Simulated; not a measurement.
# Na6Al2P4, r2SCAN: a self-consistent calculation at fixed positions

Program: an electronic-structure code (development build), plane waves with its own PAW datasets. The cell is strained, with displaced atoms. It was generated, and needn't be a real material.

## Input

Lengths are in Å, energies in eV and positions fractional. Keys for the starting density, mixing and convergence are left out.

```yaml
crystal:
  lattice:
    - [0.105059, 0.051386, 6.073012]
    - [7.037167, -0.024628, 0.117091]
    - [3.442066, 6.75362, -2.922177]
  atoms:
    - { symbol: Na, position: [0.221857, 0.496701, 0.9932] }
    - { symbol: Na, position: [0.740375, 0.500448, 0.986244] }
    - { symbol: Al, position: [0.255167, 0.99893, 0.003073] }
    - { symbol: Al, position: [0.746448, 0.00043, 0.999183] }
    - { symbol: P, position: [0.098965, 0.101615, 0.19591] }
    - { symbol: P, position: [0.88938, 0.908296, 0.791295] }
    - { symbol: P, position: [0.419308, 0.29835, 0.805943] }
    - { symbol: P, position: [0.594119, 0.695082, 0.174024] }
    - { symbol: Na, position: [0.310738, 0.005817, 0.617646] }
    - { symbol: Na, position: [0.693987, 0.005811, 0.389744] }
    - { symbol: Na, position: [0.170117, 0.625292, 0.374928] }
    - { symbol: Na, position: [0.79411, 0.364328, 0.614878] }
kpoints:
  mp_grid: { grid: [3, 3, 3], shift: [0.0, 0.5, 0.5] }
magnetization:
  spin_polarized: false
scf:
  occupations: { method: fermi_dirac }
  lower_state_search: "off"
hamiltonian:
  pseudopotentials: { kind: paw }
  xc: r2scan
basis:
  ecutwfc: 500
```

## Result

- Free energy: -13056.5211 eV per cell, -1088.0434 eV per atom (its zero depends on the PAW datasets)
- Energy extrapolated to zero smearing: -13056.5210 eV per cell
- Valence electrons: 80
- k-points at the start of the run: 14
- Spin: not polarised

Electrons near each atom are the smooth valence density's integral over a sphere (radii in Å: Na 1.40, Al 1.40, P 1.39). The spheres may overlap, only waves up to 11 Å⁻¹ are summed, and the values aren't ionic charges.

| Atom | Electrons |
|---|---|
| Na 1 | 8.30 |
| Na 2 | 8.34 |
| Al 3 | 2.08 |
| Al 4 | 2.20 |
| P 5 | 4.51 |
| P 6 | 4.50 |
| P 7 | 4.52 |
| P 8 | 4.50 |
| Na 9 | 8.21 |
| Na 10 | 8.20 |
| Na 11 | 8.20 |
| Na 12 | 8.22 |

Long-wave Fourier components of the smooth valence density, as the integral over the cell of the density times exp(-iG·r), in electrons:

| h k l | d, Å | Re | Im |
|---|---|---|---|
| 0 0 1 | 6.791 | 2.38 | 1.30 |
| 0 1 0 | 6.265 | -2.86 | -1.36 |
| 0 1 1 | 6.227 | -4.65 | 1.07 |
| 1 0 0 | 5.577 | 0.60 | 1.40 |
| 1 0 -1 | 5.507 | 1.42 | 1.14 |
| 1 1 0 | 4.675 | 0.28 | 1.11 |
| 1 -1 -1 | 4.520 | 0.85 | 0.35 |
| 1 1 1 | 3.865 | 5.98 | -0.70 |
| 1 1 -1 | 3.836 | -9.19 | -2.05 |
| 0 1 -1 | 3.820 | -25.0 | 0.88 |
| 0 1 2 | 3.794 | -22.4 | -2.83 |
| 1 -1 0 | 3.793 | -9.32 | -1.16 |
| 1 -1 -2 | 3.733 | 5.62 | 2.05 |
| 1 0 1 | 3.659 | -0.97 | -2.39 |

This state isn't known to be the ground state.
